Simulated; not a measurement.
# SnSrLi2Se4, PBE: a self-consistent calculation at fixed positions

Program: an electronic-structure code (development build), plane waves with its own PAW datasets. The cell is disordered. It was generated, and needn't be a real material.

## Input

Lengths are in Å, energies in eV and positions fractional. Keys for the starting density, mixing and convergence are left out.

```yaml
crystal:
  lattice:
    - [5.792114, -0.501169, -0.324399]
    - [-0.598008, 6.225566, 0.952368]
    - [-0.624066, -0.665774, 6.150091]
  atoms:
    - { symbol: Sn, position: [0.719211, 0.805029, 0.422546] }
    - { symbol: Sr, position: [0.541719, 0.264659, 0.561363] }
    - { symbol: Li, position: [0.103284, 0.488265, 0.704448] }
    - { symbol: Li, position: [0.884605, 0.789973, 0.915514] }
    - { symbol: Se, position: [0.42254, 0.338825, 0.04254] }
    - { symbol: Se, position: [0.409916, 0.791013, 0.994857] }
    - { symbol: Se, position: [0.958399, 0.413738, 0.201922] }
    - { symbol: Se, position: [0.210262, 0.810321, 0.375869] }
kpoints:
  mp_grid: { grid: [3, 3, 3], shift: [0.0, 0.0, 0.0] }
magnetization:
  spin_polarized: false
scf:
  occupations: { method: fermi_dirac }
  lower_state_search: "off"
hamiltonian:
  pseudopotentials: { kind: paw }
  xc: pbe
basis:
  ecutwfc: 420
```

## Result

- Free energy: -31856.7534 eV per cell, -3982.0942 eV per atom (its zero depends on the PAW datasets)
- Energy extrapolated to zero smearing: -31856.6459 eV per cell
- Valence electrons: 94
- k-points at the start of the run: 14
- Spin: not polarised

Electrons near each atom are the smooth valence density's integral over a sphere (radii in Å: Sn 1.40, Sr 1.40, Li 1.40, Se 1.40). The spheres may overlap, only waves up to 11 Å⁻¹ are summed, and the values aren't ionic charges.

| Atom | Electrons |
|---|---|
| Sn 1 | 12.08 |
| Sr 2 | 7.98 |
| Li 3 | 2.43 |
| Li 4 | 2.38 |
| Se 5 | 14.77 |
| Se 6 | 14.79 |
| Se 7 | 14.73 |
| Se 8 | 14.86 |

Long-wave Fourier components of the smooth valence density, as its integral over the cell times exp(-iG·r), in electrons:

| h k l | d, Å | Re | Im |
|---|---|---|---|
| 0 1 0 | 6.212 | -9.51 | 13.4 |
| 0 0 1 | 6.149 | 6.02 | -26.4 |
| 1 0 0 | 5.665 | -13.2 | -10.8 |
| 1 -1 0 | 4.625 | -13.7 | -2.74 |
| 1 0 -1 | 4.487 | -10.1 | -1.31 |
| 0 1 1 | 4.429 | -7.04 | -4.18 |
| 0 1 -1 | 4.313 | -16.3 | -15.2 |
| 1 -1 -1 | 3.957 | 0.27 | -2.19 |
| 1 0 1 | 3.905 | -14.3 | -21.5 |
| 1 1 0 | 3.852 | -1.91 | -0.17 |
| 1 -1 1 | 3.481 | 0.29 | 17.8 |
| 1 1 -1 | 3.385 | 8.19 | -8.13 |
| 1 1 1 | 3.156 | -9.00 | -3.36 |
| 0 2 0 | 3.106 | -28.2 | 40.1 |

This state isn't known to be the ground state.
